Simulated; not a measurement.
# ZnAgF3, BLYP: a self-consistent calculation at fixed positions

Program: an electronic-structure code (development build), plane waves with its own PAW datasets. The cell is strained, with displaced atoms. It was generated, and needn't be a real material.

## Input

Lengths are in Å, energies in eV and positions fractional. Keys for the starting density, mixing and convergence are left out.

```yaml
crystal:
  lattice:
    - [3.752385, 0.010194, 0.063288]
    - [0.010194, 3.883697, 0.035638]
    - [0.063288, 0.035638, 3.810221]
  atoms:
    - { symbol: Zn, position: [0.471875, 0.427339, 0.450898] }
    - { symbol: Ag, position: [0.99182, 0.011131, 0.948324] }
    - { symbol: F, position: [0.479513, 0.420992, 0.960378] }
    - { symbol: F, position: [0.983529, 0.465185, 0.499829] }
    - { symbol: F, position: [0.502075, 0.99087, 0.510809] }
kpoints:
  mp_grid: { grid: [5, 5, 5], shift: [0.0, 0.5, 0.0] }
magnetization:
  spin_polarized: false
scf:
  occupations: { method: fermi_dirac }
  lower_state_search: "off"
hamiltonian:
  pseudopotentials: { kind: paw }
  xc: blyp
basis:
  ecutwfc: 420
```

## Result

- Free energy: -13365.5547 eV per cell, -2673.1109 eV per atom (its zero depends on the PAW datasets)
- Energy extrapolated to zero smearing: -13365.5547 eV per cell
- Valence electrons: 52
- k-points at the start of the run: 63
- Spin: not polarised

Electrons near each atom are the smooth valence density's integral over a sphere (radii in Å: Zn 1.40, Ag 1.40, F 0.96). The spheres may overlap, only waves up to 11 Å⁻¹ are summed, and the values aren't ionic charges.

| Atom | Electrons |
|---|---|
| Zn 1 | 13.00 |
| Ag 2 | 17.83 |
| F 3 | 6.79 |
| F 4 | 6.79 |
| F 5 | 6.82 |

Long-wave Fourier components of the smooth valence density, as its integral over the cell times exp(-iG·r), in electrons:

| h k l | d, Å | Re | Im |
|---|---|---|---|
| 0 1 0 | 3.883 | 0.98 | -9.04 |
| 0 0 1 | 3.808 | -1.34 | 3.70 |
| 1 0 0 | 3.751 | -0.72 | -0.96 |
| 0 1 1 | 2.744 | 13.3 | 6.19 |
| 1 0 1 | 2.718 | 13.2 | 5.18 |
| 1 1 0 | 2.704 | 12.3 | 5.65 |
| 0 1 -1 | 2.694 | 13.6 | -4.13 |
| 1 -1 0 | 2.691 | 13.8 | -1.67 |
| 1 0 -1 | 2.629 | 13.8 | -3.76 |
| 1 1 1 | 2.244 | 16.8 | 1.98 |
| 1 -1 1 | 2.209 | 14.9 | 2.32 |
| 1 -1 -1 | 2.186 | 15.9 | -1.11 |
| 1 1 -1 | 2.167 | 14.8 | -1.93 |
| 0 2 0 | 1.942 | 21.5 | 9.24 |

This state isn't known to be the ground state.
